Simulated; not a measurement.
# TiNaS2, a composed functional: a self-consistent calculation at fixed positions

Program: an electronic-structure code (development build), plane waves with its own PAW datasets. The cell is strained, with displaced atoms. It was generated, and needn't be a real material.

## Input

Lengths are in Å, energies in eV and positions fractional. Keys for the starting density, mixing and convergence are left out.

```yaml
crystal:
  lattice:
    - [1.682395, 2.935294, -0.042065]
    - [-1.713031, 2.952982, -0.031323]
    - [-1.724061, 0.906431, 6.754292]
  atoms:
    - { symbol: Ti, position: [0.002165, 0.010324, 0.000128], spin: 1.0 }
    - { symbol: Na, position: [0.517722, 0.007298, 0.501277] }
    - { symbol: S, position: [0.25783, 0.476411, 0.820886] }
    - { symbol: S, position: [0.737864, 0.547314, 0.166776] }
kpoints:
  mp_grid: { grid: [6, 6, 3], shift: [0, 0, 0] }
magnetization:
  spin_polarized: true
scf:
  occupations: { method: fermi_dirac }
hamiltonian:
  pseudopotentials: { kind: paw }
  xc: { preset: r2scan0, exx: 0.12 }
basis:
  ecutwfc: 500
```

## Result

- Free energy: -5808.4443 eV per cell, -1452.1111 eV per atom (its zero depends on the PAW datasets)
- Energy extrapolated to zero smearing: -5808.4387 eV per cell
- Valence electrons: 33
- k-points at the start of the run: 56
- Spin: collinear
- Total spin moment of the cell: about 1.0 μB

Electrons near each atom are the smooth valence density's integral over a sphere (radii in Å: Ti 1.40, Na 1.40, S 1.32). The spheres may overlap, only waves up to 11 Å⁻¹ are summed, and the values aren't ionic charges. The spin moments are the program's own, from other spheres that don't overlap.

| Atom | Electrons | Spin moment, μB |
|---|---|---|
| Ti 1 | 11.73 | 0.62 |
| Na 2 | 8.26 | 0.01 |
| S 3 | 5.71 | -0.01 |
| S 4 | 5.76 | 0.00 |

Long-wave Fourier components of the smooth valence density, as its integral over the cell times exp(-iG·r), in electrons:

| h k l | d, Å | Re | Im |
|---|---|---|---|
| 0 0 1 | 6.760 | 7.22 | 0.25 |
| 0 0 2 | 3.380 | 11.1 | -0.42 |
| 1 1 0 | 2.923 | -0.17 | 0.52 |
| 0 1 1 | 2.921 | -0.75 | -0.07 |
| 1 0 0 | 2.890 | 0.29 | 0.63 |
| 0 1 0 | 2.842 | 8.71 | -0.39 |
| 1 0 -1 | 2.826 | 9.00 | -0.64 |
| 1 1 1 | 2.808 | 8.76 | -1.53 |
| 1 1 -1 | 2.573 | 15.7 | -1.74 |
| 0 1 2 | 2.545 | 15.3 | -0.79 |
| 1 0 1 | 2.516 | 15.5 | -0.65 |
| 0 1 -1 | 2.396 | -2.17 | 0.08 |
| 1 0 -2 | 2.394 | -2.60 | 0.66 |
| 1 1 2 | 2.354 | -2.30 | 0.52 |

This state isn't known to be the ground state. A hybrid can settle in a wrong state on a partly filled d or f shell, so these values are doubtful.
